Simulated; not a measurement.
# Ti2O4, PBEsol: a self-consistent calculation at fixed positions

Program: an electronic-structure code (development build), plane waves with its own PAW datasets. The cell is a known structure type with other elements put in, at an estimated volume. It was generated, and needn't be a real material.

## Input

Lengths are in Å, energies in eV and positions fractional. Keys for the starting density, mixing and convergence are left out.

```yaml
crystal:
  lattice:
    - [4.798481, 0.0, 0.0]
    - [0.0, 4.798481, 0.0]
    - [0.0, 0.0, 2.734937]
  atoms:
    - { symbol: Ti, position: [0.0, 0.0, 0.0] }
    - { symbol: Ti, position: [0.5, 0.5, 0.5] }
    - { symbol: O, position: [0.3, 0.3, 0.0] }
    - { symbol: O, position: [0.2, 0.8, 0.5] }
    - { symbol: O, position: [0.7, 0.7, 0.0] }
    - { symbol: O, position: [0.8, 0.2, 0.5] }
kpoints:
  mp_grid: { grid: [4, 4, 7], shift: [0.0, 0.0, 0.0] }
magnetization:
  spin_polarized: false
scf:
  occupations: { method: fermi_dirac }
  lower_state_search: "off"
hamiltonian:
  pseudopotentials: { kind: paw }
  xc: pbesol
basis:
  ecutwfc: 420
```

## Result

- Free energy: -7199.0613 eV per cell, -1199.8436 eV per atom (its zero depends on the PAW datasets)
- Energy extrapolated to zero smearing: -7199.0613 eV per cell
- Valence electrons: 48
- k-points at the start of the run: 24
- Spin: not polarised

Electrons near each atom are the smooth valence density's integral over a sphere (radii in Å: Ti 1.40, O 0.95). The spheres may overlap, only waves up to 11 Å⁻¹ are summed, and the values aren't ionic charges.

| Atom | Electrons |
|---|---|
| Ti 1 | 12.02 |
| Ti 2 | 12.02 |
| O 3 | 5.73 |
| O 4 | 5.73 |
| O 5 | 5.73 |
| O 6 | 5.73 |

Long-wave Fourier components of the smooth valence density, as its integral over the cell times exp(-iG·r), in electrons:

| h k l | d, Å | Re | Im |
|---|---|---|---|
| 1 1 0 | 3.393 | 17.4 | 0.00 |
| 1 -1 0 | 3.393 | 17.4 | 0.00 |
| 0 2 0 | 2.399 | -0.26 | 0.00 |
| 2 0 0 | 2.399 | -0.26 | 0.00 |
| 0 1 1 | 2.376 | 6.99 | 0.00 |
| 0 1 -1 | 2.376 | 6.99 | 0.00 |
| 1 0 1 | 2.376 | 6.99 | 0.00 |
| 1 0 -1 | 2.376 | 6.99 | 0.00 |
| 1 2 0 | 2.146 | 7.52 | 0.00 |
| 1 -2 0 | 2.146 | -7.52 | 0.00 |
| 2 1 0 | 2.146 | 7.52 | 0.00 |
| 2 -1 0 | 2.146 | -7.52 | 0.00 |
| 1 1 1 | 2.129 | -11.8 | 0.00 |
| 1 1 -1 | 2.129 | -11.8 | 0.00 |

This state isn't known to be the ground state.
